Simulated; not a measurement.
# SiHfRh, a composed functional: a self-consistent calculation at fixed positions

Program: an electronic-structure code (development build), plane waves with its own PAW datasets. The cell is a known structure type with other elements put in, at an estimated volume. It was generated, and needn't be a real material.

## Input

Lengths are in Å, energies in eV and positions fractional. Keys for the starting density, mixing and convergence are left out.

```yaml
crystal:
  lattice:
    - [0.0, 2.93816639, 2.93816639]
    - [2.93816639, 0.0, 2.93816639]
    - [2.93816639, 2.93816639, 0.0]
  atoms:
    - { symbol: Si, position: [0.5, 0.5, 0.5] }
    - { symbol: Hf, position: [0.0, 0.0, 0.0] }
    - { symbol: Rh, position: [0.25, 0.25, 0.25] }
kpoints:
  mp_grid: { grid: [5, 5, 5], shift: [0.0, 0.0, 0.0] }
magnetization:
  spin_polarized: false
scf:
  occupations: { method: fermi_dirac, width: 0.0215 }
  lower_state_search: "off"
hamiltonian:
  pseudopotentials: { kind: paw }
  xc: { exchange: { rpbe: 0.46, pbe: 0.54 }, correlation: pbesol }
basis:
  ecutwfc: 420
```

## Result

- Free energy: -22797.3898 eV per cell, -7599.1299 eV per atom (its zero depends on the PAW datasets)
- Energy extrapolated to zero smearing: -22797.3844 eV per cell
- Valence electrons: 47
- k-points at the start of the run: 10
- Spin: not polarised

Electrons near each atom are the smooth valence density's integral over a sphere (radii in Å: Si 1.40, Hf 1.40, Rh 1.40). The spheres may overlap, only waves up to 11 Å⁻¹ are summed, and the values aren't ionic charges.

| Atom | Electrons |
|---|---|
| Si 1 | 3.61 |
| Hf 2 | 24.27 |
| Rh 3 | 16.90 |

Long-wave Fourier components of the smooth valence density, as the integral over the cell of the density times exp(-iG·r), in electrons:

| h k l | d, Å | Re | Im |
|---|---|---|---|
| 0 0 1 | 3.393 | 17.2 | -11.8 |
| 0 1 0 | 3.393 | 17.2 | -11.8 |
| 1 0 0 | 3.393 | 17.2 | -11.8 |
| 1 1 1 | 3.393 | 17.2 | 11.8 |
| 0 1 1 | 2.938 | 7.62 | 0.00 |
| 1 0 1 | 2.938 | 7.62 | 0.00 |
| 1 1 0 | 2.938 | 7.62 | 0.00 |
| 0 1 -1 | 2.078 | 19.8 | 0.00 |
| 1 0 -1 | 2.078 | 19.8 | 0.00 |
| 1 1 2 | 2.078 | 19.8 | 0.00 |
| 1 2 1 | 2.078 | 19.8 | 0.00 |
| 1 -1 0 | 2.078 | 19.8 | 0.00 |
| 2 1 1 | 2.078 | 19.8 | 0.00 |
| 0 1 2 | 1.772 | 10.5 | 5.30 |

This state isn't known to be the ground state.
